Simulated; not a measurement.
# Ca6Cl4Ge4, r2SCAN: a self-consistent calculation at fixed positions

Program: an electronic-structure code (development build), plane waves with its own PAW datasets. The cell is a known structure type with other elements put in, then strained and with its atoms displaced. It was generated, and needn't be a real material.

## Input

Lengths are in Å, energies in eV and positions fractional. Keys for the starting density, mixing and convergence are left out.

```yaml
crystal:
  lattice:
    - [9.97541, 0.184241, 0.063284]
    - [0.077503, 3.958894, 0.061786]
    - [-4.138067, 0.06428, 9.356503]
  atoms:
    - { symbol: Ca, position: [0.043956, 0.300889, 0.190866] }
    - { symbol: Ca, position: [0.985986, 0.732823, 0.836955] }
    - { symbol: Cl, position: [0.073691, 0.223115, 0.673589] }
    - { symbol: Cl, position: [0.914802, 0.717428, 0.326231] }
    - { symbol: Cl, position: [0.212922, 0.236171, 0.021116] }
    - { symbol: Cl, position: [0.835868, 0.712767, 0.005218] }
    - { symbol: Ge, position: [0.256488, 0.297495, 0.848976] }
    - { symbol: Ge, position: [0.750545, 0.771836, 0.161621] }
    - { symbol: Ge, position: [0.422088, 0.253363, 0.448894] }
    - { symbol: Ge, position: [0.585338, 0.74818, 0.536042] }
    - { symbol: Ca, position: [0.608598, 0.253171, 0.84826] }
    - { symbol: Ca, position: [0.379368, 0.766992, 0.148504] }
    - { symbol: Ca, position: [0.8086, 0.219812, 0.465694] }
    - { symbol: Ca, position: [0.201113, 0.763531, 0.552557] }
kpoints:
  mp_grid: { grid: [2, 5, 2], shift: [0.5, 0.5, 0.5] }
magnetization:
  spin_polarized: false
scf:
  occupations: { method: fermi_dirac }
  lower_state_search: "off"
hamiltonian:
  pseudopotentials: { kind: paw }
  xc: r2scan
basis:
  ecutwfc: 500
```

## Result

- Free energy: -32476.6609 eV per cell, -2319.7615 eV per atom (its zero depends on the PAW datasets)
- Energy extrapolated to zero smearing: -32476.4843 eV per cell
- Valence electrons: 144
- k-points at the start of the run: 10
- Spin: not polarised

Electrons near each atom are the smooth valence density's integral over a sphere (radii in Å: Ca 1.40, Cl 1.28, Ge 1.40). The spheres may overlap, only waves up to 11 Å⁻¹ are summed, and the values aren't ionic charges.

| Atom | Electrons |
|---|---|
| Ca 1 | 8.48 |
| Ca 2 | 8.47 |
| Cl 3 | 6.55 |
| Cl 4 | 6.77 |
| Cl 5 | 6.62 |
| Cl 6 | 6.48 |
| Ge 7 | 13.74 |
| Ge 8 | 13.95 |
| Ge 9 | 12.85 |
| Ge 10 | 12.85 |
| Ca 11 | 8.30 |
| Ca 12 | 8.48 |
| Ca 13 | 8.45 |
| Ca 14 | 8.38 |

Long-wave Fourier components of the smooth valence density, as its integral over the cell times exp(-iG·r), in electrons:

| h k l | d, Å | Re | Im |
|---|---|---|---|
| 0 0 1 | 9.379 | -2.85 | -2.39 |
| 1 0 0 | 9.141 | 2.41 | -2.20 |
| 1 0 -1 | 8.445 | 0.55 | -3.14 |
| 1 0 1 | 5.534 | 29.2 | -2.98 |
| 1 0 -2 | 5.076 | -24.3 | 2.63 |
| 2 0 -1 | 4.962 | -38.3 | 0.74 |
| 0 0 2 | 4.690 | 14.2 | 0.78 |
| 2 0 0 | 4.570 | -9.09 | 1.34 |
| 2 0 -2 | 4.223 | 4.73 | -2.44 |
| 0 1 0 | 3.955 | -3.38 | 0.70 |
| 1 1 0 | 3.694 | -27.6 | 5.36 |
| 0 1 1 | 3.685 | 10.6 | -1.11 |
| 1 0 2 | 3.626 | -12.4 | -0.80 |
| 0 1 -1 | 3.606 | -17.9 | 2.55 |

This state isn't known to be the ground state.
